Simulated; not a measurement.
# PBO4, PBE: a self-consistent calculation at fixed positions

Program: an electronic-structure code (development build), plane waves with its own PAW datasets. The cell is strained, with displaced atoms. It was generated, and needn't be a real material.

## Input

Lengths are in Å, energies in eV and positions fractional. Keys for the starting density, mixing and convergence are left out.

```yaml
crystal:
  lattice:
    - [0.07525, 4.245053, 0.010409]
    - [4.235057, 0.07525, -0.016289]
    - [2.167638, 2.152175, -3.290216]
  atoms:
    - { symbol: P, position: [0.993069, 0.002384, 0.9951] }
    - { symbol: B, position: [0.763383, 0.264629, 0.484056] }
    - { symbol: O, position: [0.360075, 0.242309, 0.768775] }
    - { symbol: O, position: [0.732498, 0.119366, 0.266929] }
    - { symbol: O, position: [0.893345, 0.987636, 0.700109] }
    - { symbol: O, position: [0.99754, 0.609307, 0.272566] }
kpoints:
  mp_grid: { grid: [5, 5, 6], shift: [0.0, 0.0, 0.5] }
magnetization:
  spin_polarized: false
scf:
  occupations: { method: fermi_dirac }
  lower_state_search: "off"
hamiltonian:
  pseudopotentials: { kind: paw }
  xc: pbe
basis:
  ecutwfc: 420
```

## Result

- Free energy: -3184.0248 eV per cell, -530.6708 eV per atom (its zero depends on the PAW datasets)
- Energy extrapolated to zero smearing: -3184.0248 eV per cell
- Valence electrons: 32
- k-points at the start of the run: 75
- Spin: not polarised

Electrons near each atom are the smooth valence density's integral over a sphere (radii in Å: P 1.39, B 1.15, O 0.95). The spheres may overlap, only waves up to 11 Å⁻¹ are summed, and the values aren't ionic charges.

| Atom | Electrons |
|---|---|
| P 1 | 10.47 |
| B 2 | 5.60 |
| O 3 | 6.13 |
| O 4 | 6.13 |
| O 5 | 6.03 |
| O 6 | 6.16 |

Long-wave Fourier components of the smooth valence density, as its integral over the cell times exp(-iG·r), in electrons:

| h k l | d, Å | Re | Im |
|---|---|---|---|
| 1 0 0 | 3.573 | 7.28 | 5.70 |
| 0 1 1 | 3.572 | 4.96 | 5.73 |
| 1 0 1 | 3.557 | 5.65 | -6.96 |
| 0 1 0 | 3.546 | 6.83 | -6.20 |
| 0 0 1 | 3.287 | -1.52 | -0.27 |
| 1 1 1 | 3.051 | -0.02 | -0.89 |
| 1 -1 0 | 2.945 | 0.59 | -0.41 |
| 1 1 2 | 2.239 | 2.26 | -11.5 |
| 1 1 0 | 2.234 | 0.28 | 9.42 |
| 1 -1 -1 | 2.203 | 0.80 | -11.5 |
| 1 -1 1 | 2.184 | 1.74 | 9.82 |
| 2 0 1 | 2.122 | -6.22 | -0.57 |
| 0 2 1 | 2.116 | -7.09 | -0.50 |
| 0 1 2 | 1.952 | -1.43 | 0.62 |

This state isn't known to be the ground state.
